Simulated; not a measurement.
# Ga4Se8Sr2, revPBE: a self-consistent calculation at fixed positions

Program: an electronic-structure code (development build), plane waves with its own PAW datasets. The cell is a known structure type with other elements put in, then strained and with its atoms displaced. It was generated, and needn't be a real material.

## Input

Lengths are in Å, energies in eV and positions fractional. Keys for the starting density, mixing and convergence are left out.

```yaml
crystal:
  lattice:
    - [3.156745, 5.652002, 0.082027]
    - [3.042152, -5.585539, -0.039248]
    - [-0.07384, -0.121411, -10.976023]
  atoms:
    - { symbol: Ga, position: [0.243989, 0.774361, 0.00549] }
    - { symbol: Ga, position: [0.763631, 0.239945, 0.005136] }
    - { symbol: Ga, position: [0.765809, 0.266699, 0.492188] }
    - { symbol: Ga, position: [0.235765, 0.749379, 0.500114] }
    - { symbol: Se, position: [0.506128, 0.999662, 0.674103] }
    - { symbol: Se, position: [0.994338, 0.507917, 0.827821] }
    - { symbol: Se, position: [0.492662, 0.994798, 0.324594] }
    - { symbol: Se, position: [0.995314, 0.499529, 0.180488] }
    - { symbol: Se, position: [0.653834, 0.809452, 0.999321] }
    - { symbol: Se, position: [0.320411, 0.169877, 0.99716] }
    - { symbol: Se, position: [0.817681, 0.66249, 0.500051] }
    - { symbol: Se, position: [0.196875, 0.343984, 0.510666] }
    - { symbol: Sr, position: [0.517234, 0.492053, 0.745844] }
    - { symbol: Sr, position: [0.497206, 0.495067, 0.255928] }
kpoints:
  mp_grid: { grid: [4, 4, 2], shift: [0.5, 0.5, 0.0] }
magnetization:
  spin_polarized: false
scf:
  occupations: { method: fermi_dirac }
  lower_state_search: "off"
hamiltonian:
  pseudopotentials: { kind: paw }
  xc: revpbe
basis:
  ecutwfc: 420
```

## Result

- Free energy: -66047.3781 eV per cell, -4717.6699 eV per atom (its zero depends on the PAW datasets)
- Energy extrapolated to zero smearing: -66047.3780 eV per cell
- Valence electrons: 200
- k-points at the start of the run: 16
- Spin: not polarised

Electrons near each atom are the smooth valence density's integral over a sphere (radii in Å: Ga 1.40, Se 1.40, Sr 1.40). The spheres may overlap, only waves up to 11 Å⁻¹ are summed, and the values aren't ionic charges.

| Atom | Electrons |
|---|---|
| Ga 1 | 12.12 |
| Ga 2 | 12.00 |
| Ga 3 | 12.04 |
| Ga 4 | 12.07 |
| Se 5 | 15.01 |
| Se 6 | 15.02 |
| Se 7 | 15.05 |
| Se 8 | 15.05 |
| Se 9 | 15.04 |
| Se 10 | 15.08 |
| Se 11 | 15.10 |
| Se 12 | 15.06 |
| Sr 13 | 7.99 |
| Sr 14 | 7.98 |

Long-wave Fourier components of the smooth valence density, as the integral over the cell of the density times exp(-iG·r), in electrons:

| h k l | d, Å | Re | Im |
|---|---|---|---|
| 0 0 1 | 10.973 | -0.80 | -0.44 |
| 1 -1 0 | 5.617 | -54.2 | -4.14 |
| 0 0 2 | 5.487 | 53.1 | -0.78 |
| 1 0 0 | 5.475 | -14.9 | -0.19 |
| 0 1 0 | 5.380 | -16.7 | 1.56 |
| 1 -1 -1 | 5.044 | -0.61 | -1.95 |
| 1 -1 1 | 4.957 | 0.33 | 2.64 |
| 1 0 -1 | 4.943 | 1.11 | -0.05 |
| 1 0 1 | 4.856 | 0.26 | -0.41 |
| 0 1 -1 | 4.833 | 5.37 | 0.48 |
| 0 1 1 | 4.828 | 5.91 | 0.27 |
| 1 -1 -2 | 3.968 | 3.88 | 0.93 |
| 1 0 -2 | 3.919 | 12.9 | -2.43 |
| 1 -1 2 | 3.883 | 9.35 | -0.76 |

This state isn't known to be the ground state.
